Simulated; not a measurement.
# Au2Sr2Sb2, PBE0: a self-consistent calculation at fixed positions

Program: an electronic-structure code (development build), plane waves with its own PAW datasets. The cell matches entry 1510286 of the Crystallography Open Database, at 1.015 times its volume per atom.

## Input

Lengths are in Å, energies in eV and positions fractional. Keys for the starting density, mixing and convergence are left out.

```yaml
crystal:
  lattice:
    - [2.34756, 4.066092, 0.0]
    - [-2.34756, 4.066092, 0.0]
    - [0.0, 0.0, 8.739032]
  atoms:
    - { symbol: Au, position: [0.0, 0.0, 0.0] }
    - { symbol: Au, position: [0.0, 0.0, 0.5] }
    - { symbol: Sr, position: [0.3333, 0.3334, 0.25] }
    - { symbol: Sr, position: [0.6666, 0.6667, 0.75] }
    - { symbol: Sb, position: [0.3333, 0.3334, 0.75] }
    - { symbol: Sb, position: [0.6666, 0.6667, 0.25] }
kpoints:
  mp_grid: { grid: [3, 3, 1], shift: [0, 0, 0] }
magnetization:
  spin_polarized: false
scf:
  occupations: { method: cold, width: 0.0805 }
hamiltonian:
  pseudopotentials: { kind: paw }
  xc: pbe0
basis:
  ecutwfc: 420
```

## Result

The hybrid ran on the mesh above. Its free energy and density were then corrected to a 5×5×2 mesh, by adding the change that a PBE run showed between the two meshes.

- Free energy: -46365.4734 eV per cell, -7727.5789 eV per atom (its zero depends on the PAW datasets)
- Valence electrons: 88
- k-points at the start of the run: 4
- Spin: not polarised

Electrons near each atom are the smooth valence density's integral over a sphere (radii in Å: Au 1.40, Sr 1.40, Sb 1.40). The spheres may overlap, only waves up to 11 Å⁻¹ are summed, and the values aren't ionic charges.

| Atom | Electrons |
|---|---|
| Au 1 | 17.67 |
| Au 2 | 17.67 |
| Sr 3 | 8.32 |
| Sr 4 | 8.32 |
| Sb 5 | 13.27 |
| Sb 6 | 13.27 |

Long-wave Fourier components of the smooth valence density, as its integral over the cell times exp(-iG·r), in electrons:

| h k l | d, Å | Re | Im |
|---|---|---|---|
| 0 0 2 | 4.370 | -6.14 | 0.00 |
| 0 1 0 | 4.066 | 11.9 | 0.01 |
| 1 0 0 | 4.066 | 11.9 | -0.01 |
| 1 1 0 | 4.066 | 11.9 | 0.00 |
| 0 1 1 | 3.687 | 8.07 | 0.00 |
| 0 1 -1 | 3.687 | -8.07 | 0.00 |
| 1 0 1 | 3.687 | 8.07 | 0.00 |
| 1 0 -1 | 3.687 | -8.07 | 0.00 |
| 1 1 1 | 3.687 | -8.12 | 0.00 |
| 1 1 -1 | 3.687 | 8.12 | 0.00 |
| 0 1 2 | 2.977 | 36.7 | 0.00 |
| 0 1 -2 | 2.977 | 36.7 | 0.00 |
| 1 0 2 | 2.977 | 36.7 | 0.00 |
| 1 0 -2 | 2.977 | 36.7 | 0.00 |

This state isn't known to be the ground state.
